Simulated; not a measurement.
# Ca2P2Sb8, r2SCAN: a self-consistent calculation at fixed positions

Program: an electronic-structure code (development build), plane waves with its own PAW datasets. The cell is a known structure type with other elements put in, at an estimated volume. It was generated, and needn't be a real material.

## Input

Lengths are in Å, energies in eV and positions fractional. Keys for the starting density, mixing and convergence are left out.

```yaml
crystal:
  lattice:
    - [-4.744981, 4.744981, 4.149404]
    - [4.744981, -4.744981, 4.149404]
    - [4.744981, 4.744981, -4.149404]
  atoms:
    - { symbol: Ca, position: [0.0, 0.0, 0.0] }
    - { symbol: Ca, position: [0.75, 0.25, 0.5] }
    - { symbol: P, position: [0.5, 0.5, 0.0] }
    - { symbol: P, position: [0.25, 0.75, 0.5] }
    - { symbol: Sb, position: [0.51, 0.34, 0.17] }
    - { symbol: Sb, position: [0.09, 0.42, 0.33] }
    - { symbol: Sb, position: [0.17, 0.34, 0.83] }
    - { symbol: Sb, position: [0.09, 0.76, 0.67] }
    - { symbol: Sb, position: [0.24, 0.91, 0.33] }
    - { symbol: Sb, position: [0.66, 0.49, 0.83] }
    - { symbol: Sb, position: [0.58, 0.91, 0.67] }
    - { symbol: Sb, position: [0.66, 0.83, 0.17] }
kpoints:
  mp_grid: { grid: [3, 3, 3], shift: [0.0, 0.0, 0.0] }
magnetization:
  spin_polarized: false
scf:
  occupations: { method: fermi_dirac }
  lower_state_search: "off"
hamiltonian:
  pseudopotentials: { kind: paw }
  xc: r2scan
basis:
  ecutwfc: 500
```

## Result

- Free energy: -57141.2274 eV per cell, -4761.7690 eV per atom (its zero depends on the PAW datasets)
- Energy extrapolated to zero smearing: -57141.0683 eV per cell
- Valence electrons: 150
- k-points at the start of the run: 6
- Spin: not polarised

Electrons near each atom are the smooth valence density's integral over a sphere (radii in Å: Ca 1.40, P 1.39, Sb 1.40). The spheres may overlap, only waves up to 11 Å⁻¹ are summed, and the values aren't ionic charges.

| Atom | Electrons |
|---|---|
| Ca 1 | 8.42 |
| Ca 2 | 8.42 |
| P 3 | 6.46 |
| P 4 | 6.46 |
| Sb 5 | 13.40 |
| Sb 6 | 13.40 |
| Sb 7 | 13.40 |
| Sb 8 | 13.40 |
| Sb 9 | 13.40 |
| Sb 10 | 13.40 |
| Sb 11 | 13.40 |
| Sb 12 | 13.40 |

Long-wave Fourier components of the smooth valence density, as its integral over the cell times exp(-iG·r), in electrons:

| h k l | d, Å | Re | Im |
|---|---|---|---|
| 0 1 0 | 6.247 | -4.84 | 4.84 |
| 0 1 -1 | 6.247 | -4.84 | -4.84 |
| 1 0 0 | 6.247 | -4.84 | -4.84 |
| 1 0 -1 | 6.247 | -4.84 | 4.84 |
| 1 -1 1 | 4.745 | 43.2 | 0.00 |
| 1 -1 -1 | 4.745 | 43.2 | 0.00 |
| 0 1 1 | 3.779 | -13.4 | -13.4 |
| 0 1 -2 | 3.779 | -13.4 | 13.4 |
| 1 0 1 | 3.779 | -13.4 | 13.4 |
| 1 0 -2 | 3.779 | -13.4 | -13.4 |
| 1 -2 0 | 3.779 | -13.4 | 13.4 |
| 1 -2 1 | 3.779 | -13.4 | -13.4 |
| 2 -1 0 | 3.779 | -13.4 | 13.4 |
| 2 -1 -1 | 3.779 | -13.4 | -13.4 |

This state isn't known to be the ground state.
